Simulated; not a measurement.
# Np2Na6O8, a composed functional: a self-consistent calculation at fixed positions

Program: an electronic-structure code (development build), plane waves with its own PAW datasets. The cell matches entry 7036442 of the Crystallography Open Database, at 1.014 times its volume per atom.

## Input

Lengths are in Å, energies in eV and positions fractional. Keys for the starting density, mixing and convergence are left out.

```yaml
crystal:
  lattice:
    - [0.0, 4.835988, 3.351469]
    - [0.0, -4.835988, 3.351469]
    - [6.706515, 0.0, -3.351469]
  atoms:
    - { symbol: Np, position: [0.13141, 0.13141, 0.26282] }
    - { symbol: Np, position: [0.86859, 0.86859, 0.73718] }
    - { symbol: Na, position: [0.6145, 0.6145, 0.229] }
    - { symbol: Na, position: [0.3855, 0.3855, 0.771] }
    - { symbol: Na, position: [0.5, 0.0, 0.0] }
    - { symbol: Na, position: [0.0, 0.5, 0.0] }
    - { symbol: Na, position: [0.75, 0.25, 0.5] }
    - { symbol: Na, position: [0.25, 0.75, 0.5] }
    - { symbol: O, position: [0.7508, 0.7508, 0.0] }
    - { symbol: O, position: [0.2492, 0.2492, 0.0] }
    - { symbol: O, position: [0.5, 0.5, 0.5] }
    - { symbol: O, position: [0.0, 0.0, 0.5] }
    - { symbol: O, position: [0.3446, 0.9154, 0.26] }
    - { symbol: O, position: [0.6554, 0.0846, 0.74] }
    - { symbol: O, position: [0.9154, 0.3446, 0.26] }
    - { symbol: O, position: [0.0846, 0.6554, 0.74] }
kpoints:
  mp_grid: { grid: [4, 4, 3], shift: [0.0, 0.0, 0.0] }
magnetization:
  spin_polarized: false
scf:
  occupations: { method: fermi_dirac }
  lower_state_search: "off"
hamiltonian:
  pseudopotentials: { kind: paw }
  xc: { exchange: rpw86, correlation: vwn5 }
basis:
  ecutwfc: 420
```

## Result

- Free energy: -43264.9131 eV per cell, -2704.0571 eV per atom (its zero depends on the PAW datasets)
- Energy extrapolated to zero smearing: -43264.7091 eV per cell
- Valence electrons: 132
- k-points at the start of the run: 17
- Spin: not polarised

Electrons near each atom are the smooth valence density's integral over a sphere (radii in Å: Np 1.40, Na 1.40, O 0.95). The spheres may overlap, only waves up to 11 Å⁻¹ are summed, and the values aren't ionic charges.

| Atom | Electrons |
|---|---|
| Np 1 | 12.26 |
| Np 2 | 12.26 |
| Na 3 | 8.43 |
| Na 4 | 8.43 |
| Na 5 | 8.43 |
| Na 6 | 8.43 |
| Na 7 | 8.52 |
| Na 8 | 8.52 |
| O 9 | 5.66 |
| O 10 | 5.66 |
| O 11 | 5.69 |
| O 12 | 5.69 |
| O 13 | 5.69 |
| O 14 | 5.69 |
| O 15 | 5.69 |
| O 16 | 5.69 |

Long-wave Fourier components of the smooth valence density, as the integral over the cell of the density times exp(-iG·r), in electrons:

| h k l | d, Å | Re | Im |
|---|---|---|---|
| 0 0 1 | 6.707 | -1.22 | 0.00 |
| 0 1 0 | 5.096 | 6.14 | 0.00 |
| 0 1 -1 | 5.096 | 6.14 | 0.00 |
| 1 0 0 | 5.096 | 6.14 | 0.00 |
| 1 0 -1 | 5.096 | 6.14 | 0.00 |
| 1 -1 0 | 4.836 | 7.24 | 0.00 |
| 1 -1 1 | 3.922 | 1.80 | 0.00 |
| 1 -1 -1 | 3.922 | 1.80 | 0.00 |
| 0 1 1 | 3.472 | -7.74 | 0.00 |
| 0 1 -2 | 3.472 | -7.74 | 0.00 |
| 1 0 1 | 3.472 | -7.74 | 0.00 |
| 1 0 -2 | 3.472 | -7.74 | 0.00 |
| 0 0 2 | 3.353 | 0.05 | 0.00 |
| 1 1 -1 | 3.352 | 0.79 | 0.00 |

This state isn't known to be the ground state.
